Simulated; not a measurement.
# HfGe6Fe6, r2SCAN: a self-consistent calculation at fixed positions

Program: an electronic-structure code (development build), plane waves with its own PAW datasets. The cell matches entry 1008888 of the Crystallography Open Database, at 1.033 times its volume per atom.

## Input

Lengths are in Å, energies in eV and positions fractional. Keys for the starting density, mixing and convergence are left out.

```yaml
crystal:
  lattice:
    - [2.535432, 4.391494, 0.0]
    - [-2.535432, 4.391494, 0.0]
    - [0.0, 0.0, 8.125919]
  atoms:
    - { symbol: Hf, position: [0.0, 0.0, 0.0] }
    - { symbol: Ge, position: [0.3333, 0.3334, 0.5] }
    - { symbol: Ge, position: [0.6666, 0.6667, 0.5] }
    - { symbol: Ge, position: [0.3333, 0.3334, 0.0] }
    - { symbol: Ge, position: [0.6666, 0.6667, 0.0] }
    - { symbol: Ge, position: [0.0, 0.0, 0.345] }
    - { symbol: Ge, position: [0.0, 0.0, 0.655] }
    - { symbol: Fe, position: [0.5, 0.5, 0.2489] }
    - { symbol: Fe, position: [0.5, 0.0, 0.2489] }
    - { symbol: Fe, position: [0.0, 0.5, 0.2489] }
    - { symbol: Fe, position: [0.0, 0.5, 0.7511] }
    - { symbol: Fe, position: [0.5, 0.0, 0.7511] }
    - { symbol: Fe, position: [0.5, 0.5, 0.7511] }
kpoints:
  mp_grid: { grid: [4, 4, 3], shift: [0.0, 0.0, 0.5] }
magnetization:
  spin_polarized: false
scf:
  occupations: { method: cold, width: 0.1061 }
  lower_state_search: "off"
hamiltonian:
  pseudopotentials: { kind: paw }
  xc: r2scan
basis:
  ecutwfc: 500
```

## Result

- Free energy: -68463.2940 eV per cell, -5266.4072 eV per atom (its zero depends on the PAW datasets)
- Energy extrapolated to zero smearing: -68463.2966 eV per cell
- Valence electrons: 206
- k-points at the start of the run: 14
- Spin: not polarised

Electrons near each atom are the smooth valence density's integral over a sphere (radii in Å: Hf 1.40, Ge 1.40, Fe 1.40). The spheres may overlap, only waves up to 11 Å⁻¹ are summed, and the values aren't ionic charges.

| Atom | Electrons |
|---|---|
| Hf 1 | 23.81 |
| Ge 2 | 13.21 |
| Ge 3 | 13.21 |
| Ge 4 | 13.34 |
| Ge 5 | 13.34 |
| Ge 6 | 13.11 |
| Ge 7 | 13.11 |
| Fe 8 | 16.07 |
| Fe 9 | 16.07 |
| Fe 10 | 16.07 |
| Fe 11 | 16.07 |
| Fe 12 | 16.07 |
| Fe 13 | 16.07 |

Long-wave Fourier components of the smooth valence density, as its integral over the cell times exp(-iG·r), in electrons:

| h k l | d, Å | Re | Im |
|---|---|---|---|
| 0 0 1 | 8.126 | 10.2 | 0.00 |
| 0 1 0 | 4.391 | -6.10 | 0.01 |
| 1 0 0 | 4.391 | -6.10 | -0.01 |
| 1 1 0 | 4.391 | -6.09 | 0.00 |
| 0 0 2 | 4.063 | -22.5 | 0.00 |
| 0 1 1 | 3.863 | 7.43 | 0.00 |
| 0 1 -1 | 3.863 | 7.43 | 0.00 |
| 1 0 1 | 3.863 | 7.43 | 0.00 |
| 1 0 -1 | 3.863 | 7.43 | 0.00 |
| 1 1 1 | 3.863 | 7.43 | 0.00 |
| 1 1 -1 | 3.863 | 7.43 | 0.00 |
| 0 1 2 | 2.982 | 13.8 | 0.01 |
| 0 1 -2 | 2.982 | 13.8 | 0.01 |
| 1 0 2 | 2.982 | 13.8 | -0.01 |

This state isn't known to be the ground state.
